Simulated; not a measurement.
# Sr2Ti2O6, PBE +U: a self-consistent calculation at fixed positions

Program: an electronic-structure code (development build), plane waves with its own PAW datasets. The cell matches entry 7212245 of the Crystallography Open Database, at 0.984 times its volume per atom.

## Input

Lengths are in Å, energies in eV and positions fractional. Keys for the starting density, mixing and convergence are left out.

```yaml
crystal:
  lattice:
    - [7.76698249, 0.0, 0.0]
    - [0.0, 3.88349125, 0.0]
    - [0.0, 0.0, 3.88349125]
  atoms:
    - { symbol: Sr, position: [0.0, 0.0, 0.0] }
    - { symbol: Sr, position: [0.5, 0.0, 0.0] }
    - { symbol: Ti, position: [0.25, 0.5, 0.5], spin: 1.0 }
    - { symbol: Ti, position: [0.75, 0.5, 0.5], spin: 1.0 }
    - { symbol: O, position: [0.0, 0.5, 0.5] }
    - { symbol: O, position: [0.5, 0.5, 0.5] }
    - { symbol: O, position: [0.25, 0.0, 0.5] }
    - { symbol: O, position: [0.75, 0.0, 0.5] }
    - { symbol: O, position: [0.25, 0.5, 0.0] }
    - { symbol: O, position: [0.75, 0.5, 0.0] }
kpoints:
  mp_grid: { grid: [3, 5, 5], shift: [0.5, 0.0, 0.0] }
magnetization:
  spin_polarized: true
scf:
  occupations: { method: cold, width: 0.0484 }
hamiltonian:
  pseudopotentials: { kind: paw }
  xc: pbe
  hubbard:
    projectors: all-electron-ortho-atomic
    sites:
      - { species: Ti, l: d, u_eff: 2.23 }
      - { species: O, l: p, u_eff: 4.13 }
total_charge: -1
basis:
  ecutwfc: 420
```

## Result

- Free energy: -15483.4608 eV per cell, -1548.3461 eV per atom (its zero depends on the PAW datasets)
- Energy extrapolated to zero smearing: -15483.4604 eV per cell
- Valence electrons: 81
- k-points at the start of the run: 38 (the crystal's symmetry wasn't imposed)
- Spin: collinear
- Total spin moment of the cell: about 1.0 μB

Electrons near each atom are the smooth valence density's integral over a sphere (radii in Å: Sr 1.40, Ti 1.40, O 0.95). The spheres may overlap, only waves up to 11 Å⁻¹ are summed, and the values aren't ionic charges. The spin moments are the program's own, from other spheres that don't overlap.

| Atom | Electrons | Spin moment, μB |
|---|---|---|
| Sr 1 | 8.10 | 0.01 |
| Sr 2 | 8.10 | 0.01 |
| Ti 3 | 12.23 | 0.38 |
| Ti 4 | 12.22 | 0.34 |
| O 5 | 5.86 | -0.01 |
| O 6 | 5.86 | -0.01 |
| O 7 | 5.86 | -0.02 |
| O 8 | 5.86 | -0.02 |
| O 9 | 5.86 | -0.02 |
| O 10 | 5.86 | -0.01 |

Long-wave Fourier components of the smooth valence density, as its integral over the cell times exp(-iG·r), in electrons:

| h k l | d, Å | Re | Im |
|---|---|---|---|
| 0 0 1 | 3.884 | -15.4 | 0.00 |
| 0 1 0 | 3.884 | -15.4 | 0.00 |
| 2 0 0 | 3.884 | -15.4 | 0.00 |
| 1 1 0 | 3.474 | 0.00 | 0.03 |
| 1 -1 0 | 3.474 | 0.00 | 0.04 |
| 0 1 1 | 2.746 | 12.9 | 0.00 |
| 0 1 -1 | 2.746 | 12.9 | 0.00 |
| 2 0 1 | 2.746 | 12.9 | 0.00 |
| 2 0 -1 | 2.746 | 12.9 | 0.00 |
| 2 1 0 | 2.746 | 12.9 | 0.00 |
| 2 -1 0 | 2.746 | 13.0 | 0.00 |
| 1 -1 1 | 2.589 | 0.00 | -0.02 |
| 1 -1 -1 | 2.589 | 0.00 | -0.02 |
| 3 0 0 | 2.589 | 0.00 | -0.04 |

This state isn't known to be the ground state.
